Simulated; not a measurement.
# Tl4Hf2Se5, PBE: a self-consistent calculation at fixed positions

Program: an electronic-structure code (development build), plane waves with its own PAW datasets. The cell is a crystal's, with a point defect. It was generated, and needn't be a real material.

## Input

Lengths are in Å, energies in eV and positions fractional. Keys for the starting density, mixing and convergence are left out.

```yaml
crystal:
  lattice:
    - [7.899286, 0.201671, 0.238518]
    - [0.095988, 3.819016, -0.000713]
    - [-1.023451, -0.03593, 10.459542]
  atoms:
    - { symbol: Tl, position: [0.067701, 0.232575, 0.661512] }
    - { symbol: Tl, position: [0.941599, 0.756353, 0.347743] }
    - { symbol: Tl, position: [0.776442, 0.246911, 0.00774] }
    - { symbol: Tl, position: [0.263698, 0.732301, 0.003384] }
    - { symbol: Hf, position: [0.404695, 0.253853, 0.343833] }
    - { symbol: Hf, position: [0.603744, 0.763662, 0.671182] }
    - { symbol: Se, position: [0.133808, 0.248635, 0.190878] }
    - { symbol: Se, position: [0.874011, 0.743306, 0.80523] }
    - { symbol: Se, position: [0.469669, 0.213445, 0.780364] }
    - { symbol: Se, position: [0.543532, 0.779281, 0.200446] }
    - { symbol: Se, position: [0.679418, 0.224883, 0.522311] }
kpoints:
  mp_grid: { grid: [3, 5, 2], shift: [0.0, 0.5, 0.0] }
magnetization:
  spin_polarized: false
scf:
  occupations: { method: gaussian, width: 0.0636 }
  lower_state_search: "off"
hamiltonian:
  pseudopotentials: { kind: paw }
  xc: pbe
total_charge: -1
basis:
  ecutwfc: 420
```

## Result

- Free energy: -104560.1127 eV per cell, -9505.4648 eV per atom (its zero depends on the PAW datasets)
- Energy extrapolated to zero smearing: -104560.1022 eV per cell
- Valence electrons: 185
- k-points at the start of the run: 16
- Spin: not polarised

Electrons near each atom are the smooth valence density's integral over a sphere (radii in Å: Tl 1.40, Hf 1.40, Se 1.40). The spheres may overlap, only waves up to 11 Å⁻¹ are summed, and the values aren't ionic charges.

| Atom | Electrons |
|---|---|
| Tl 1 | 11.23 |
| Tl 2 | 11.23 |
| Tl 3 | 11.21 |
| Tl 4 | 11.24 |
| Hf 5 | 23.83 |
| Hf 6 | 24.30 |
| Se 7 | 15.13 |
| Se 8 | 15.19 |
| Se 9 | 15.33 |
| Se 10 | 15.09 |
| Se 11 | 15.29 |

Long-wave Fourier components of the smooth valence density, as its integral over the cell times exp(-iG·r), in electrons:

| h k l | d, Å | Re | Im |
|---|---|---|---|
| 0 0 1 | 10.486 | -11.6 | 3.49 |
| 1 0 0 | 7.878 | -31.8 | 14.5 |
| 1 0 -1 | 6.512 | 46.7 | -10.9 |
| 1 0 1 | 6.104 | -15.8 | -13.3 |
| 0 0 2 | 5.243 | -40.1 | -6.33 |
| 1 0 -2 | 4.506 | 4.06 | 6.28 |
| 1 0 2 | 4.235 | 22.0 | 11.2 |
| 2 0 0 | 3.939 | 20.8 | -8.72 |
| 0 1 0 | 3.815 | 8.48 | -12.0 |
| 2 0 -1 | 3.772 | -26.5 | 11.3 |
| 2 0 1 | 3.608 | -6.73 | 11.1 |
| 0 1 -1 | 3.588 | 14.7 | 11.3 |
| 0 1 1 | 3.582 | -20.3 | 16.6 |
| 1 1 0 | 3.504 | -30.2 | 7.77 |

This state isn't known to be the ground state.
